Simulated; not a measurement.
# BrYO4Lu2, PBE with spin-orbit coupling: a self-consistent calculation at fixed positions

Program: an electronic-structure code (development build), plane waves with its own PAW datasets. The cell is a known structure type with other elements put in, at an estimated volume. It was generated, and needn't be a real material.

## Input

Lengths are in Å, energies in eV and positions fractional. Keys for the starting density, mixing and convergence are left out.

```yaml
crystal:
  lattice:
    - [3.73812, 0.0, 0.0]
    - [0.0, 3.73812, 0.0]
    - [0.0, 0.0, 8.836961]
  atoms:
    - { symbol: Br, position: [0.0, 0.0, 0.5] }
    - { symbol: "Y", position: [0.0, 0.0, 0.0] }
    - { symbol: O, position: [0.5, 0.0, 0.85] }
    - { symbol: O, position: [0.0, 0.5, 0.85] }
    - { symbol: O, position: [0.5, 0.0, 0.15] }
    - { symbol: O, position: [0.0, 0.5, 0.15] }
    - { symbol: Lu, position: [0.5, 0.5, 0.728] }
    - { symbol: Lu, position: [0.5, 0.5, 0.272] }
kpoints:
  mp_grid: { grid: [5, 5, 2], shift: [0.0, 0.0, 0.0] }
magnetization:
  noncollinear: true
  spin_orbit: true
scf:
  occupations: { method: fermi_dirac }
hamiltonian:
  pseudopotentials: { kind: paw_fr }
  xc: pbe
basis:
  ecutwfc: 420
```

## Result

- Free energy: -38416.1445 eV per cell, -4802.0181 eV per atom (its zero depends on the PAW datasets)
- Energy extrapolated to zero smearing: -38416.1407 eV per cell
- Valence electrons: 92
- k-points at the start of the run: 12
- Spin: spinor wavefunctions, with every site's spin moment under 0.01 μB

Electrons near each atom are the smooth valence density's integral over a sphere (radii in Å: Br 1.40, Y 1.40, O 0.95, Lu 1.40). The spheres may overlap, only waves up to 11 Å⁻¹ are summed, and the values aren't ionic charges.

| Atom | Electrons |
|---|---|
| Br 1 | 6.09 |
| Y 2 | 9.14 |
| O 3 | 5.77 |
| O 4 | 5.77 |
| O 5 | 5.77 |
| O 6 | 5.77 |
| Lu 7 | 23.18 |
| Lu 8 | 23.18 |

Long-wave Fourier components of the smooth valence density, as its integral over the cell times exp(-iG·r), in electrons:

| h k l | d, Å | Re | Im |
|---|---|---|---|
| 0 0 1 | 8.837 | 11.0 | 0.00 |
| 0 0 2 | 4.418 | -34.2 | 0.00 |
| 0 1 0 | 3.738 | -27.7 | 0.00 |
| 1 0 0 | 3.738 | -27.7 | 0.00 |
| 0 1 1 | 3.443 | 7.62 | 0.00 |
| 0 1 -1 | 3.443 | 7.62 | 0.00 |
| 1 0 1 | 3.443 | 7.62 | 0.00 |
| 1 0 -1 | 3.443 | 7.62 | 0.00 |
| 0 0 3 | 2.946 | -1.07 | 0.00 |
| 0 1 2 | 2.854 | 39.9 | 0.00 |
| 0 1 -2 | 2.854 | 39.9 | 0.00 |
| 1 0 2 | 2.854 | 39.9 | 0.00 |
| 1 0 -2 | 2.854 | 39.9 | 0.00 |
| 1 1 0 | 2.643 | 21.8 | 0.00 |

This state isn't known to be the ground state.
